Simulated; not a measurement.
# Co4Ge4, r2SCAN: a self-consistent calculation at fixed positions

Program: an electronic-structure code (development build), plane waves with its own PAW datasets. The cell is a known structure type with other elements put in, then strained and with its atoms displaced. It was generated, and needn't be a real material.

## Input

Lengths are in Å, energies in eV and positions fractional. Keys for the starting density, mixing and convergence are left out.

```yaml
crystal:
  lattice:
    - [6.317617, -0.001384, 0.008328]
    - [-0.001217, 5.576821, 0.002083]
    - [0.004177, 0.001188, 3.172917]
  atoms:
    - { symbol: Co, position: [0.200738, 0.004217, 0.24914] }
    - { symbol: Co, position: [0.793735, 0.990903, 0.744207] }
    - { symbol: Co, position: [0.697432, 0.503974, 0.763614] }
    - { symbol: Co, position: [0.294639, 0.497621, 0.281898] }
    - { symbol: Ge, position: [0.562239, 0.177993, 0.231569] }
    - { symbol: Ge, position: [0.432569, 0.81536, 0.759935] }
    - { symbol: Ge, position: [0.066164, 0.294971, 0.754624] }
    - { symbol: Ge, position: [0.942153, 0.689378, 0.253186] }
kpoints:
  mp_grid: { grid: [3, 3, 6], shift: [0.5, 0.0, 0.0] }
magnetization:
  spin_polarized: false
scf:
  occupations: { method: fermi_dirac, width: 0.0439 }
  lower_state_search: "off"
hamiltonian:
  pseudopotentials: { kind: paw }
  xc: r2scan
basis:
  ecutwfc: 500
```

## Result

- Free energy: -37737.5840 eV per cell, -4717.1980 eV per atom (its zero depends on the PAW datasets)
- Energy extrapolated to zero smearing: -37737.5618 eV per cell
- Valence electrons: 124
- k-points at the start of the run: 28
- Spin: not polarised

Electrons near each atom are the smooth valence density's integral over a sphere (radii in Å: Co 1.39, Ge 1.40). The spheres may overlap, only waves up to 11 Å⁻¹ are summed, and the values aren't ionic charges.

| Atom | Electrons |
|---|---|
| Co 1 | 16.93 |
| Co 2 | 16.88 |
| Co 3 | 16.76 |
| Co 4 | 16.84 |
| Ge 5 | 13.23 |
| Ge 6 | 13.24 |
| Ge 7 | 13.21 |
| Ge 8 | 13.18 |

Long-wave Fourier components of the smooth valence density, as its integral over the cell times exp(-iG·r), in electrons:

| h k l | d, Å | Re | Im |
|---|---|---|---|
| 1 0 0 | 6.318 | -0.23 | -1.07 |
| 0 1 0 | 5.577 | 2.27 | 0.45 |
| 1 -1 0 | 4.182 | 3.20 | 0.28 |
| 1 1 0 | 4.180 | -0.20 | 0.03 |
| 0 0 1 | 3.173 | -0.01 | 0.24 |
| 2 0 0 | 3.159 | -15.2 | -2.12 |
| 1 0 1 | 2.838 | -33.3 | 1.69 |
| 1 0 -1 | 2.832 | 30.8 | 4.02 |
| 0 2 0 | 2.788 | 21.9 | -1.46 |
| 0 1 1 | 2.759 | 0.93 | -0.52 |
| 0 1 -1 | 2.757 | 2.47 | -1.13 |
| 2 -1 0 | 2.749 | 25.1 | 0.08 |
| 2 1 0 | 2.748 | -23.8 | -0.45 |
| 1 -2 0 | 2.551 | -10.9 | 1.56 |

This state isn't known to be the ground state.
